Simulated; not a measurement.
# YNi2Te2, a composed functional: a self-consistent calculation at fixed positions

Program: an electronic-structure code (development build), plane waves with its own PAW datasets. The cell is a known structure type with other elements put in, at an estimated volume. It was generated, and needn't be a real material.

## Input

Lengths are in Å, energies in eV and positions fractional. Keys for the starting density, mixing and convergence are left out.

```yaml
crystal:
  lattice:
    - [0.0, 4.625276, 0.0]
    - [4.625276, 0.0, 0.0]
    - [2.312638, 2.312638, -5.384478]
  atoms:
    - { symbol: "Y", position: [0.0, 0.0, 0.0] }
    - { symbol: Ni, position: [0.75, 0.25, 0.5] }
    - { symbol: Ni, position: [0.25, 0.75, 0.5] }
    - { symbol: Te, position: [0.371, 0.371, 0.258] }
    - { symbol: Te, position: [0.629, 0.629, 0.742] }
kpoints:
  mp_grid: { grid: [3, 3, 2], shift: [0, 0, 0] }
magnetization:
  spin_polarized: false
scf:
  occupations: { method: fermi_dirac }
hamiltonian:
  pseudopotentials: { kind: paw }
  xc:
    exchange: pbe
    correlation: pbe
    exx: [{ coeff: 0.374, omega: 0.754 }, { coeff: 0.052 }]
basis:
  ecutwfc: 420
```

## Result

The hybrid ran on the mesh above. Its free energy and density were then corrected to a 4×4×4 mesh, by adding the change that a PBE run showed between the two meshes.

- Free energy: -29499.6577 eV per cell, -5899.9315 eV per atom (its zero depends on the PAW datasets)
- Valence electrons: 79
- k-points at the start of the run: 8
- Spin: not polarised

Electrons near each atom are the smooth valence density's integral over a sphere (radii in Å: Y 1.40, Ni 1.38, Te 1.40). The spheres may overlap, only waves up to 11 Å⁻¹ are summed, and the values aren't ionic charges.

| Atom | Electrons |
|---|---|
| Y 1 | 8.57 |
| Ni 2 | 17.54 |
| Ni 3 | 17.54 |
| Te 4 | 14.21 |
| Te 5 | 14.21 |

Long-wave Fourier components of the smooth valence density, as its integral over the cell times exp(-iG·r), in electrons:

| h k l | d, Å | Re | Im |
|---|---|---|---|
| 0 0 1 | 5.385 | -26.1 | 0.00 |
| 0 1 0 | 4.250 | -9.37 | 0.00 |
| 0 1 1 | 4.250 | -9.38 | 0.00 |
| 1 0 0 | 4.250 | -9.37 | 0.00 |
| 1 0 1 | 4.250 | -9.38 | 0.00 |
| 1 1 1 | 3.271 | -2.84 | 0.00 |
| 1 -1 0 | 3.271 | -2.83 | 0.00 |
| 0 1 2 | 2.836 | 18.2 | 0.00 |
| 0 1 -1 | 2.836 | 18.2 | 0.00 |
| 1 0 2 | 2.836 | 18.2 | 0.00 |
| 1 0 -1 | 2.836 | 18.2 | 0.00 |
| 1 1 0 | 2.795 | 30.3 | 0.00 |
| 1 1 2 | 2.795 | 30.3 | 0.00 |
| 1 -1 1 | 2.795 | 30.3 | 0.00 |

This state isn't known to be the ground state.
